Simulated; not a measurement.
# Ag5Zn6Ca2N2, PBE: a self-consistent calculation at fixed positions

Program: an electronic-structure code (development build), plane waves with its own PAW datasets. The cell is a stack of two films. It was generated, and needn't be a real material.

## Input

Lengths are in Å, energies in eV and positions fractional. Keys for the starting density, mixing and convergence are left out.

```yaml
crystal:
  lattice:
    - [3.318547, 0.019912, -0.088586]
    - [-0.019912, -3.237663, 0.033976]
    - [-0.564438, -0.216483, 20.433015]
  atoms:
    - { symbol: Ag, position: [0.168357, 0.675426, 0.094278] }
    - { symbol: Ag, position: [0.174734, 0.672474, 0.226352] }
    - { symbol: Ag, position: [0.175891, 0.670238, 0.352992] }
    - { symbol: Ag, position: [0.148321, 0.693007, 0.485112] }
    - { symbol: Ag, position: [0.149239, 0.664775, 0.60997] }
    - { symbol: Zn, position: [0.642181, 0.146323, 0.030561] }
    - { symbol: Zn, position: [0.636629, 0.1519, 0.162305] }
    - { symbol: Zn, position: [0.671744, 0.143999, 0.287278] }
    - { symbol: Zn, position: [0.666798, 0.159402, 0.416564] }
    - { symbol: Zn, position: [0.667541, 0.145129, 0.54574] }
    - { symbol: Zn, position: [0.887173, 0.068941, 0.831265] }
    - { symbol: Ca, position: [0.373818, 0.552385, 0.942194] }
    - { symbol: Ca, position: [0.37177, 0.538165, 0.723388] }
    - { symbol: "N", position: [0.916629, 0.057521, 0.738524] }
    - { symbol: "N", position: [0.874534, 0.06825, 0.930206] }
kpoints:
  mp_grid: { grid: [5, 6, 1], shift: [0.5, 0.5, 0.5] }
magnetization:
  spin_polarized: false
scf:
  occupations: { method: fermi_dirac }
  lower_state_search: "off"
hamiltonian:
  pseudopotentials: { kind: paw }
  xc: pbe
basis:
  ecutwfc: 420
```

## Result

- Free energy: -62266.9365 eV per cell, -4151.1291 eV per atom (its zero depends on the PAW datasets)
- Energy extrapolated to zero smearing: -62266.8786 eV per cell
- Valence electrons: 197
- k-points at the start of the run: 15
- Spin: not polarised

Electrons near each atom are the smooth valence density's integral over a sphere (radii in Å: Ag 1.40, Zn 1.40, Ca 1.40, N 1.02). The spheres may overlap, only waves up to 11 Å⁻¹ are summed, and the values aren't ionic charges.

| Atom | Electrons |
|---|---|
| Ag 1 | 18.30 |
| Ag 2 | 18.42 |
| Ag 3 | 18.39 |
| Ag 4 | 18.40 |
| Ag 5 | 18.25 |
| Zn 6 | 11.49 |
| Zn 7 | 11.52 |
| Zn 8 | 11.60 |
| Zn 9 | 11.52 |
| Zn 10 | 11.53 |
| Zn 11 | 11.56 |
| Ca 12 | 8.97 |
| Ca 13 | 8.95 |
| N 14 | 4.80 |
| N 15 | 4.81 |

Long-wave Fourier components of the smooth valence density, as its integral over the cell times exp(-iG·r), in electrons:

| h k l | d, Å | Re | Im |
|---|---|---|---|
| 0 0 1 | 20.407 | -15.2 | -29.8 |
| 0 0 2 | 10.204 | 6.84 | -8.88 |
| 0 0 3 | 6.803 | -5.48 | 1.24 |
| 0 0 4 | 5.102 | 0.52 | -9.25 |
| 0 0 5 | 4.082 | -0.56 | 3.01 |
| 0 0 6 | 3.401 | -11.3 | -1.51 |
| 1 0 0 | 3.315 | 14.5 | -19.1 |
| 1 0 -1 | 3.300 | -0.79 | 5.67 |
| 1 0 1 | 3.244 | -16.5 | 16.2 |
| 0 1 0 | 3.237 | -0.87 | 20.6 |
| 0 1 1 | 3.207 | 16.0 | -10.7 |
| 1 0 -2 | 3.204 | 9.34 | 0.67 |
| 0 1 -1 | 3.187 | -1.13 | -17.2 |
| 0 1 2 | 3.104 | 11.9 | 11.0 |

This state isn't known to be the ground state.
